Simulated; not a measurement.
# Ba2YO6Re, PBE: a self-consistent calculation at fixed positions

Program: an electronic-structure code (development build), plane waves with its own PAW datasets. The cell matches entry 1525765 of the Crystallography Open Database, at 0.983 times its volume per atom.

## Input

Lengths are in Å, energies in eV and positions fractional. Keys for the starting density, mixing and convergence are left out.

```yaml
crystal:
  lattice:
    - [0.0, 4.112892, 4.112892]
    - [4.112892, 0.0, 4.112892]
    - [4.112892, 4.112892, 0.0]
  atoms:
    - { symbol: Ba, position: [0.25, 0.25, 0.25] }
    - { symbol: Ba, position: [0.75, 0.75, 0.75] }
    - { symbol: "Y", position: [0.5, 0.5, 0.5] }
    - { symbol: O, position: [0.75, 0.25, 0.25] }
    - { symbol: O, position: [0.25, 0.75, 0.25] }
    - { symbol: O, position: [0.25, 0.75, 0.75] }
    - { symbol: O, position: [0.75, 0.25, 0.75] }
    - { symbol: O, position: [0.25, 0.25, 0.75] }
    - { symbol: O, position: [0.75, 0.75, 0.25] }
    - { symbol: Re, position: [0.0, 0.0, 0.0] }
kpoints:
  mp_grid: { grid: [4, 4, 4], shift: [0.0, 0.0, 0.0] }
magnetization:
  spin_polarized: false
scf:
  occupations: { method: cold, width: 0.1617 }
  lower_state_search: "off"
hamiltonian:
  pseudopotentials: { kind: paw }
  xc: pbe
basis:
  ecutwfc: 420
```

## Result

- Free energy: -30030.0338 eV per cell, -3003.0034 eV per atom (its zero depends on the PAW datasets)
- Energy extrapolated to zero smearing: -30030.0371 eV per cell
- Valence electrons: 82
- k-points at the start of the run: 8
- Spin: not polarised

Electrons near each atom are the smooth valence density's integral over a sphere (radii in Å: Ba 1.40, Y 1.40, O 0.95, Re 1.40). The spheres may overlap, only waves up to 11 Å⁻¹ are summed, and the values aren't ionic charges.

| Atom | Electrons |
|---|---|
| Ba 1 | 7.40 |
| Ba 2 | 7.40 |
| Y 3 | 9.95 |
| O 4 | 5.72 |
| O 5 | 5.72 |
| O 6 | 5.72 |
| O 7 | 5.72 |
| O 8 | 5.72 |
| O 9 | 5.72 |
| Re 10 | 13.81 |

Long-wave Fourier components of the smooth valence density, as its integral over the cell times exp(-iG·r), in electrons:

| h k l | d, Å | Re | Im |
|---|---|---|---|
| 0 0 1 | 4.749 | 3.41 | 0.00 |
| 0 1 0 | 4.749 | 3.41 | 0.00 |
| 1 0 0 | 4.749 | 3.41 | 0.00 |
| 1 1 1 | 4.749 | 3.41 | 0.00 |
| 0 1 1 | 4.113 | 17.2 | 0.00 |
| 1 0 1 | 4.113 | 17.2 | 0.00 |
| 1 1 0 | 4.113 | 17.2 | 0.00 |
| 0 1 -1 | 2.908 | 10.6 | 0.00 |
| 1 0 -1 | 2.908 | 10.6 | 0.00 |
| 1 1 2 | 2.908 | 10.6 | 0.00 |
| 1 2 1 | 2.908 | 10.6 | 0.00 |
| 1 -1 0 | 2.908 | 10.6 | 0.00 |
| 2 1 1 | 2.908 | 10.6 | 0.00 |
| 1 1 -1 | 2.480 | 2.21 | 0.00 |

This state isn't known to be the ground state.
